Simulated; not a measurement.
# Ir6Zr2B8, r2SCAN: a self-consistent calculation at fixed positions

Program: an electronic-structure code (development build), plane waves with its own PAW datasets. The cell is a known structure type with other elements put in, at an estimated volume. It was generated, and needn't be a real material.

## Input

Lengths are in Å, energies in eV and positions fractional. Keys for the starting density, mixing and convergence are left out.

```yaml
crystal:
  lattice:
    - [7.429009, 0.0, 0.0]
    - [-3.714505, 6.433711, 0.0]
    - [0.0, 0.0, 3.432029]
  atoms:
    - { symbol: Ir, position: [0.0734, 0.3285, 0.25] }
    - { symbol: Ir, position: [0.7449, 0.0734, 0.75] }
    - { symbol: Ir, position: [0.6715, 0.7449, 0.25] }
    - { symbol: Ir, position: [0.9266, 0.6715, 0.75] }
    - { symbol: Ir, position: [0.2551, 0.9266, 0.25] }
    - { symbol: Ir, position: [0.3285, 0.2551, 0.75] }
    - { symbol: Zr, position: [0.3333, 0.6667, 0.75] }
    - { symbol: Zr, position: [0.6666, 0.3333, 0.25] }
    - { symbol: B, position: [0.0, 0.0, 0.0] }
    - { symbol: B, position: [0.0, 0.0, 0.5] }
    - { symbol: B, position: [0.395, 0.439, 0.25] }
    - { symbol: B, position: [0.956, 0.395, 0.75] }
    - { symbol: B, position: [0.561, 0.956, 0.25] }
    - { symbol: B, position: [0.605, 0.561, 0.75] }
    - { symbol: B, position: [0.044, 0.605, 0.25] }
    - { symbol: B, position: [0.439, 0.044, 0.75] }
kpoints:
  mp_grid: { grid: [3, 3, 5], shift: [0.0, 0.0, 0.0] }
magnetization:
  spin_polarized: false
scf:
  occupations: { method: fermi_dirac }
  lower_state_search: "off"
hamiltonian:
  pseudopotentials: { kind: paw }
  xc: r2scan
basis:
  ecutwfc: 500
```

## Result

- Free energy: -81343.0449 eV per cell, -5083.9403 eV per atom (its zero depends on the PAW datasets)
- Energy extrapolated to zero smearing: -81342.9767 eV per cell
- Valence electrons: 150
- k-points at the start of the run: 15
- Spin: not polarised

Electrons near each atom are the smooth valence density's integral over a sphere (radii in Å: Ir 1.40, Zr 1.40, B 1.15). The spheres may overlap, only waves up to 11 Å⁻¹ are summed, and the values aren't ionic charges.

| Atom | Electrons |
|---|---|
| Ir 1 | 16.71 |
| Ir 2 | 16.71 |
| Ir 3 | 16.71 |
| Ir 4 | 16.71 |
| Ir 5 | 16.71 |
| Ir 6 | 16.71 |
| Zr 7 | 10.36 |
| Zr 8 | 10.36 |
| B 9 | 3.28 |
| B 10 | 3.28 |
| B 11 | 3.45 |
| B 12 | 3.45 |
| B 13 | 3.45 |
| B 14 | 3.45 |
| B 15 | 3.45 |
| B 16 | 3.45 |

Long-wave Fourier components of the smooth valence density, as its integral over the cell times exp(-iG·r), in electrons:

| h k l | d, Å | Re | Im |
|---|---|---|---|
| 0 1 0 | 6.434 | 2.82 | 0.00 |
| 1 -1 0 | 6.434 | 2.81 | 0.00 |
| 1 0 0 | 6.434 | 2.81 | 0.00 |
| 1 -2 0 | 3.715 | -15.6 | 0.00 |
| 1 1 0 | 3.715 | -15.6 | 0.00 |
| 2 -1 0 | 3.715 | -15.6 | 0.01 |
| 0 2 0 | 3.217 | -17.9 | 0.00 |
| 2 -2 0 | 3.217 | -17.9 | 0.00 |
| 2 0 0 | 3.217 | -17.9 | 0.00 |
| 0 1 1 | 3.028 | 2.51 | 0.00 |
| 0 1 -1 | 3.028 | -2.51 | 0.00 |
| 1 -1 1 | 3.028 | 2.51 | 0.00 |
| 1 -1 -1 | 3.028 | -2.51 | 0.00 |
| 1 0 1 | 3.028 | -2.51 | 0.00 |

This state isn't known to be the ground state.
